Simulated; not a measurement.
# ZnAgIn, r2SCAN: a self-consistent calculation at fixed positions

Program: an electronic-structure code (development build), plane waves with its own PAW datasets. The cell is a known structure type with other elements put in, then strained and with its atoms displaced. It was generated, and needn't be a real material.

## Input

Lengths are in Å, energies in eV and positions fractional. Keys for the starting density, mixing and convergence are left out.

```yaml
crystal:
  lattice:
    - [0.011588, 2.848033, 2.878029]
    - [3.0024, -0.009204, 2.898821]
    - [3.036664, 2.903089, -0.043468]
  atoms:
    - { symbol: Zn, position: [0.721943, 0.775015, 0.798257] }
    - { symbol: Ag, position: [0.25439, 0.222225, 0.23312] }
    - { symbol: In, position: [0.013652, 0.970634, 0.995213] }
kpoints:
  mp_grid: { grid: [5, 5, 5], shift: [0.5, 0.0, 0.5] }
magnetization:
  spin_polarized: false
scf:
  occupations: { method: fermi_dirac, width: 0.0358 }
  lower_state_search: "off"
hamiltonian:
  pseudopotentials: { kind: paw }
  xc: r2scan
basis:
  ecutwfc: 500
```

## Result

- Free energy: -16539.3693 eV per cell, -5513.1231 eV per atom (its zero depends on the PAW datasets)
- Energy extrapolated to zero smearing: -16539.3668 eV per cell
- Valence electrons: 44
- k-points at the start of the run: 63
- Spin: not polarised

Electrons near each atom are the smooth valence density's integral over a sphere (radii in Å: Zn 1.40, Ag 1.40, In 1.40). The spheres may overlap, only waves up to 11 Å⁻¹ are summed, and the values aren't ionic charges.

| Atom | Electrons |
|---|---|
| Zn 1 | 11.68 |
| Ag 2 | 18.46 |
| In 3 | 12.08 |

Long-wave Fourier components of the smooth valence density, as its integral over the cell times exp(-iG·r), in electrons:

| h k l | d, Å | Re | Im |
|---|---|---|---|
| 0 0 1 | 3.438 | 12.6 | -4.82 |
| 0 1 0 | 3.386 | 12.0 | -3.05 |
| 1 1 1 | 3.370 | 2.27 | 5.67 |
| 1 0 0 | 3.352 | 6.27 | -5.50 |
| 0 1 1 | 3.013 | -12.3 | 1.89 |
| 1 1 0 | 2.910 | -13.1 | -1.23 |
| 1 0 1 | 2.879 | -13.1 | -0.33 |
| 1 0 -1 | 2.101 | 19.7 | 1.29 |
| 1 1 2 | 2.098 | 18.8 | 0.25 |
| 1 2 1 | 2.085 | 18.7 | 2.37 |
| 0 1 -1 | 2.070 | 20.1 | 2.31 |
| 1 -1 0 | 2.066 | 19.4 | -0.92 |
| 2 1 1 | 2.024 | 19.4 | 1.41 |
| 0 1 2 | 1.819 | -2.90 | 3.49 |

This state isn't known to be the ground state.
